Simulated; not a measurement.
# La2Ni2Mg4, PBE: a self-consistent calculation at fixed positions

Program: an electronic-structure code (development build), plane waves with its own PAW datasets. The cell is disordered. It was generated, and needn't be a real material.

## Input

Lengths are in Å, energies in eV and positions fractional. Keys for the starting density, mixing and convergence are left out.

```yaml
crystal:
  lattice:
    - [6.350792, 1.02829, 0.552656]
    - [0.05304, 5.303786, -0.870919]
    - [-0.74689, 0.469621, 5.256618]
  atoms:
    - { symbol: La, position: [0.567579, 0.4763, 0.514067] }
    - { symbol: La, position: [0.886611, 0.921636, 0.581353] }
    - { symbol: Ni, position: [0.460078, 0.687828, 0.022993] }
    - { symbol: Ni, position: [0.188087, 0.291364, 0.752424] }
    - { symbol: Mg, position: [0.552831, 0.194211, 0.991885] }
    - { symbol: Mg, position: [0.103635, 0.438818, 0.212827] }
    - { symbol: Mg, position: [0.387392, 0.004189, 0.407288] }
    - { symbol: Mg, position: [0.087984, 0.918191, 0.087061] }
kpoints:
  mp_grid: { grid: [3, 4, 4], shift: [0.0, 0.0, 0.0] }
magnetization:
  spin_polarized: false
scf:
  occupations: { method: fermi_dirac }
  lower_state_search: "off"
hamiltonian:
  pseudopotentials: { kind: paw }
  xc: pbe
basis:
  ecutwfc: 420
```

## Result

- Free energy: -31872.3209 eV per cell, -3984.0401 eV per atom (its zero depends on the PAW datasets)
- Energy extrapolated to zero smearing: -31872.2155 eV per cell
- Valence electrons: 98
- k-points at the start of the run: 26
- Spin: not polarised

Electrons near each atom are the smooth valence density's integral over a sphere (radii in Å: La 1.40, Ni 1.38, Mg 1.40). The spheres may overlap, only waves up to 11 Å⁻¹ are summed, and the values aren't ionic charges.

| Atom | Electrons |
|---|---|
| La 1 | 8.37 |
| La 2 | 8.32 |
| Ni 3 | 17.44 |
| Ni 4 | 17.37 |
| Mg 5 | 9.07 |
| Mg 6 | 9.00 |
| Mg 7 | 9.26 |
| Mg 8 | 9.15 |

Long-wave Fourier components of the smooth valence density, as its integral over the cell times exp(-iG·r), in electrons:

| h k l | d, Å | Re | Im |
|---|---|---|---|
| 1 0 0 | 6.379 | -11.8 | -23.9 |
| 0 0 1 | 5.313 | 13.0 | 1.09 |
| 0 1 0 | 5.299 | -0.08 | -5.61 |
| 1 1 0 | 4.416 | -3.78 | -5.36 |
| 1 0 -1 | 4.141 | -9.90 | -10.7 |
| 1 0 1 | 4.027 | -6.64 | -4.61 |
| 0 1 -1 | 3.889 | -19.2 | 9.29 |
| 1 -1 0 | 3.804 | 13.3 | 10.7 |
| 0 1 1 | 3.629 | 10.4 | 5.64 |
| 1 1 -1 | 3.533 | 14.8 | 5.39 |
| 1 1 1 | 3.274 | 8.77 | -10.3 |
| 2 0 0 | 3.189 | 17.9 | -12.9 |
| 1 -1 1 | 3.142 | -9.31 | 27.4 |
| 1 -1 -1 | 3.046 | 3.42 | -7.76 |

This state isn't known to be the ground state.
